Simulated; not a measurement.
# PSe, a composed functional: a self-consistent calculation at fixed positions

Program: an electronic-structure code (development build), plane waves with its own PAW datasets. The cell is a known structure type with other elements put in, at an estimated volume. It was generated, and needn't be a real material.

## Input

Lengths are in Å, energies in eV and positions fractional. Keys for the starting density, mixing and convergence are left out.

```yaml
crystal:
  lattice:
    - [0.0, 2.683511, 2.683511]
    - [2.683511, 0.0, 2.683511]
    - [2.683511, 2.683511, 0.0]
  atoms:
    - { symbol: P, position: [0.0, 0.0, 0.0] }
    - { symbol: Se, position: [0.5, 0.5, 0.5] }
kpoints:
  mp_grid: { grid: [6, 6, 6], shift: [0.0, 0.0, 0.0] }
magnetization:
  spin_polarized: false
scf:
  occupations: { method: fermi_dirac, width: 0.0263 }
  lower_state_search: "off"
hamiltonian:
  pseudopotentials: { kind: paw }
  xc: { exchange: { slater: 0.48, b88: 0.52 }, correlation: pbe }
basis:
  ecutwfc: 420
```

## Result

- Free energy: -6150.6913 eV per cell, -3075.3456 eV per atom (its zero depends on the PAW datasets)
- Energy extrapolated to zero smearing: -6150.6905 eV per cell
- Valence electrons: 21
- k-points at the start of the run: 16
- Spin: not polarised

Electrons near each atom are the smooth valence density's integral over a sphere (radii in Å: P 1.39, Se 1.40). The spheres may overlap, only waves up to 11 Å⁻¹ are summed, and the values aren't ionic charges.

| Atom | Electrons |
|---|---|
| P 1 | 4.25 |
| Se 2 | 14.92 |

Long-wave Fourier components of the smooth valence density, as the integral over the cell of the density times exp(-iG·r), in electrons:

| h k l | d, Å | Re | Im |
|---|---|---|---|
| 0 0 1 | 3.099 | -9.21 | 0.00 |
| 0 1 0 | 3.099 | -9.21 | 0.00 |
| 1 0 0 | 3.099 | -9.21 | 0.00 |
| 1 1 1 | 3.099 | -9.21 | 0.00 |
| 0 1 1 | 2.683 | 11.3 | 0.00 |
| 1 0 1 | 2.683 | 11.3 | 0.00 |
| 1 1 0 | 2.683 | 11.3 | 0.00 |
| 0 1 -1 | 1.897 | 7.52 | 0.00 |
| 1 0 -1 | 1.897 | 7.52 | 0.00 |
| 1 1 2 | 1.897 | 7.52 | 0.00 |
| 1 2 1 | 1.897 | 7.52 | 0.00 |
| 1 -1 0 | 1.897 | 7.52 | 0.00 |
| 2 1 1 | 1.897 | 7.52 | 0.00 |
| 0 1 2 | 1.618 | -6.27 | 0.00 |

This state isn't known to be the ground state.
